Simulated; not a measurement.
# Y4Cu4Mg2Cl2SnSr, PBE: a self-consistent calculation at fixed positions

Program: an electronic-structure code (development build), plane waves with its own PAW datasets. The cell is a stack of two films. It was generated, and needn't be a real material.

## Input

Lengths are in Å, energies in eV and positions fractional. Keys for the starting density, mixing and convergence are left out.

```yaml
crystal:
  lattice:
    - [3.863058, 0.006967, -0.006267]
    - [-0.013165, -7.39268, -0.10646]
    - [-0.018646, 0.167647, 11.678128]
  atoms:
    - { symbol: "Y", position: [0.199147, 0.153178, 0.070514] }
    - { symbol: "Y", position: [0.193493, 0.654496, 0.173553] }
    - { symbol: "Y", position: [0.197696, 0.811741, 0.499476] }
    - { symbol: "Y", position: [0.151974, 0.28739, 0.408991] }
    - { symbol: Cu, position: [0.758327, 0.335561, 0.201824] }
    - { symbol: Cu, position: [0.6996, 0.870878, 0.042408] }
    - { symbol: Cu, position: [0.689457, 0.607443, 0.374002] }
    - { symbol: Cu, position: [0.700947, 0.099301, 0.544559] }
    - { symbol: Mg, position: [0.705489, 0.447817, 0.612442] }
    - { symbol: Mg, position: [0.728285, 0.002072, 0.285963] }
    - { symbol: Cl, position: [0.375724, 0.532072, 0.893595] }
    - { symbol: Cl, position: [0.855875, 0.09948, 0.889099] }
    - { symbol: Sn, position: [0.385763, 0.226428, 0.749243] }
    - { symbol: Sr, position: [0.874303, 0.72661, 0.739275] }
kpoints:
  mp_grid: { grid: [5, 3, 2], shift: [0.5, 0.0, 0.5] }
magnetization:
  spin_polarized: false
scf:
  occupations: { method: fermi_dirac }
  lower_state_search: "off"
hamiltonian:
  pseudopotentials: { kind: paw }
  xc: pbe
basis:
  ecutwfc: 420
```

## Result

- Free energy: -57472.6723 eV per cell, -4105.1909 eV per atom (its zero depends on the PAW datasets)
- Energy extrapolated to zero smearing: -57472.5152 eV per cell
- Valence electrons: 178
- k-points at the start of the run: 15
- Spin: not polarised

Electrons near each atom are the smooth valence density's integral over a sphere (radii in Å: Y 1.40, Cu 1.40, Mg 1.40, Cl 1.28, Sn 1.40, Sr 1.40). The spheres may overlap, only waves up to 11 Å⁻¹ are summed, and the values aren't ionic charges.

| Atom | Electrons |
|---|---|
| Y 1 | 8.92 |
| Y 2 | 8.75 |
| Y 3 | 8.84 |
| Y 4 | 8.86 |
| Cu 5 | 18.51 |
| Cu 6 | 18.40 |
| Cu 7 | 18.43 |
| Cu 8 | 18.49 |
| Mg 9 | 9.15 |
| Mg 10 | 8.99 |
| Cl 11 | 6.20 |
| Cl 12 | 6.34 |
| Sn 13 | 12.21 |
| Sr 14 | 8.11 |

Long-wave Fourier components of the smooth valence density, as its integral over the cell times exp(-iG·r), in electrons:

| h k l | d, Å | Re | Im |
|---|---|---|---|
| 0 0 1 | 11.675 | -12.3 | -22.1 |
| 0 1 0 | 7.390 | 5.19 | -11.6 |
| 0 1 -1 | 6.327 | 3.62 | -2.52 |
| 0 1 1 | 6.165 | 14.8 | 14.3 |
| 0 0 2 | 5.837 | 4.41 | -11.4 |
| 0 1 -2 | 4.646 | 37.0 | 26.1 |
| 0 1 2 | 4.518 | 15.5 | 1.76 |
| 0 0 3 | 3.892 | -5.28 | -7.75 |
| 1 0 0 | 3.863 | -11.4 | 50.6 |
| 0 2 0 | 3.695 | -9.81 | -11.2 |
| 1 0 -1 | 3.671 | -16.0 | -5.47 |
| 1 0 1 | 3.664 | 22.4 | -16.1 |
| 0 2 -1 | 3.552 | -14.9 | 23.7 |
| 0 2 1 | 3.494 | 3.27 | 19.7 |

This state isn't known to be the ground state.
